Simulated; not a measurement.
# La2Zn2K2O6, PBE: a self-consistent calculation at fixed positions

Program: an electronic-structure code (development build), plane waves with its own PAW datasets. The cell is a slab in vacuum. It was generated, and needn't be a real material.

## Input

Lengths are in Å, energies in eV and positions fractional. Keys for the starting density, mixing and convergence are left out.

```yaml
crystal:
  lattice:
    - [3.955073, 0.0, 0.0]
    - [-1.979211, 6.664624, 0.0]
    - [0.0, 0.0, 23.77059818]
  atoms:
    - { symbol: La, position: [0.656958, 0.312011, 0.35758461] }
    - { symbol: La, position: [0.373265, 0.758632, 0.40551529] }
    - { symbol: Zn, position: [0.065584, 0.115196, 0.44871149] }
    - { symbol: Zn, position: [0.12155, 0.250056, 0.6151458] }
    - { symbol: K, position: [0.459276, 0.918941, 0.55036799] }
    - { symbol: K, position: [0.737715, 0.445908, 0.51267782] }
    - { symbol: O, position: [0.976259, 0.96254, 0.64241539] }
    - { symbol: O, position: [0.209895, 0.403273, 0.42389916] }
    - { symbol: O, position: [0.629471, 0.261856, 0.62004258] }
    - { symbol: O, position: [0.558795, 0.100761, 0.44522085] }
    - { symbol: O, position: [0.275526, 0.549161, 0.59502422] }
    - { symbol: O, position: [0.894762, 0.808105, 0.46840387] }
kpoints:
  mp_grid: { grid: [5, 3, 1], shift: [0.0, 0.0, 0.0] }
magnetization:
  spin_polarized: false
scf:
  occupations: { method: fermi_dirac }
  lower_state_search: "off"
hamiltonian:
  pseudopotentials: { kind: paw }
  xc: pbe
efield:
  axis: 3
  dipole_correction: true
  amplitude: -0.187
basis:
  ecutwfc: 420
```

## Result

- Free energy: -25615.3522 eV per cell, -2134.6127 eV per atom (its zero depends on the PAW datasets)
- Energy extrapolated to zero smearing: -25615.1414 eV per cell
- Valence electrons: 100
- k-points at the start of the run: 8
- Spin: not polarised

Electrons near each atom are the smooth valence density's integral over a sphere (radii in Å: La 1.40, Zn 1.40, K 1.40, O 0.95). The spheres may overlap, only waves up to 11 Å⁻¹ are summed, and the values aren't ionic charges.

| Atom | Electrons |
|---|---|
| La 1 | 8.19 |
| La 2 | 8.23 |
| Zn 3 | 11.70 |
| Zn 4 | 11.52 |
| K 5 | 7.87 |
| K 6 | 7.89 |
| O 7 | 5.28 |
| O 8 | 5.63 |
| O 9 | 5.44 |
| O 10 | 5.68 |
| O 11 | 5.36 |
| O 12 | 5.59 |

Long-wave Fourier components of the smooth valence density, as its integral over the cell times exp(-iG·r), in electrons:

| h k l | d, Å | Re | Im |
|---|---|---|---|
| 0 0 1 | 23.771 | -83.0 | -0.49 |
| 0 0 2 | 11.885 | 42.3 | 1.97 |
| 0 0 3 | 7.923 | -0.65 | -6.09 |
| 0 1 0 | 6.665 | 6.53 | -19.9 |
| 0 1 1 | 6.417 | -3.18 | 16.6 |
| 0 1 -1 | 6.417 | -8.92 | 12.1 |
| 0 0 4 | 5.943 | -23.0 | 13.3 |
| 0 1 2 | 5.813 | 0.28 | -1.97 |
| 0 1 -2 | 5.813 | 9.54 | -1.19 |
| 0 1 3 | 5.100 | -0.20 | -15.9 |
| 0 1 -3 | 5.100 | -7.37 | -4.56 |
| 0 0 5 | 4.754 | 24.5 | -20.8 |
| 0 1 4 | 4.436 | 4.49 | 26.4 |
| 0 1 -4 | 4.436 | 1.48 | 2.34 |

This state isn't known to be the ground state.
